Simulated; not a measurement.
# Ba2Fe4S6, RPBE: a self-consistent calculation at fixed positions

Program: an electronic-structure code (development build), plane waves with its own PAW datasets. The cell is disordered. It was generated, and needn't be a real material.

## Input

Lengths are in Å, energies in eV and positions fractional. Keys for the starting density, mixing and convergence are left out.

```yaml
crystal:
  lattice:
    - [7.116586, 0.826742, 0.836791]
    - [0.690617, 6.387228, -0.616094]
    - [1.323362, 0.257492, 6.348665]
  atoms:
    - { symbol: Ba, position: [0.0731, 0.460894, 0.032154] }
    - { symbol: Ba, position: [0.553262, 0.659832, 0.971454] }
    - { symbol: Fe, position: [0.278582, 0.742736, 0.501622] }
    - { symbol: Fe, position: [0.429048, 0.174695, 0.198463] }
    - { symbol: Fe, position: [0.654334, 0.480145, 0.452001] }
    - { symbol: Fe, position: [0.502508, 0.116776, 0.748233] }
    - { symbol: S, position: [0.108788, 0.918099, 0.223128] }
    - { symbol: S, position: [0.619027, 0.879405, 0.375188] }
    - { symbol: S, position: [0.982368, 0.546874, 0.583221] }
    - { symbol: S, position: [0.951397, 0.937976, 0.81699] }
    - { symbol: S, position: [0.80266, 0.131432, 0.182121] }
    - { symbol: S, position: [0.192636, 0.157354, 0.595913] }
kpoints:
  mp_grid: { grid: [3, 3, 3], shift: [0.0, 0.0, 0.0] }
magnetization:
  spin_polarized: false
scf:
  occupations: { method: fermi_dirac }
  lower_state_search: "off"
hamiltonian:
  pseudopotentials: { kind: paw }
  xc: rpbe
total_charge: -1
basis:
  ecutwfc: 420
```

## Result

- Free energy: -35277.9695 eV per cell, -2939.8308 eV per atom (its zero depends on the PAW datasets)
- Energy extrapolated to zero smearing: -35277.5625 eV per cell
- Valence electrons: 121
- k-points at the start of the run: 14
- Spin: not polarised

Electrons near each atom are the smooth valence density's integral over a sphere (radii in Å: Ba 1.40, Fe 1.40, S 1.32). The spheres may overlap, only waves up to 11 Å⁻¹ are summed, and the values aren't ionic charges.

| Atom | Electrons |
|---|---|
| Ba 1 | 7.42 |
| Ba 2 | 7.42 |
| Fe 3 | 15.21 |
| Fe 4 | 15.17 |
| Fe 5 | 15.14 |
| Fe 6 | 15.08 |
| S 7 | 5.22 |
| S 8 | 5.26 |
| S 9 | 5.18 |
| S 10 | 5.15 |
| S 11 | 5.28 |
| S 12 | 5.15 |

Long-wave Fourier components of the smooth valence density, as its integral over the cell times exp(-iG·r), in electrons:

| h k l | d, Å | Re | Im |
|---|---|---|---|
| 1 0 0 | 6.652 | -26.0 | -7.07 |
| 0 1 0 | 6.277 | 4.98 | -4.14 |
| 0 0 1 | 6.116 | -16.5 | -6.66 |
| 1 0 1 | 5.509 | 6.79 | 5.56 |
| 1 1 0 | 5.203 | -2.68 | 1.83 |
| 0 1 -1 | 4.634 | 12.4 | -16.1 |
| 1 1 1 | 4.351 | -20.9 | 7.39 |
| 0 1 1 | 4.164 | 6.91 | -9.19 |
| 1 -1 0 | 4.116 | -13.5 | -23.1 |
| 1 -1 1 | 3.958 | 4.67 | 4.65 |
| 1 0 -1 | 3.901 | 5.09 | -0.04 |
| 1 1 -1 | 3.663 | -13.8 | 18.0 |
| 2 0 1 | 3.443 | 24.3 | 18.2 |
| 2 0 0 | 3.326 | 11.5 | -7.42 |

This state isn't known to be the ground state.
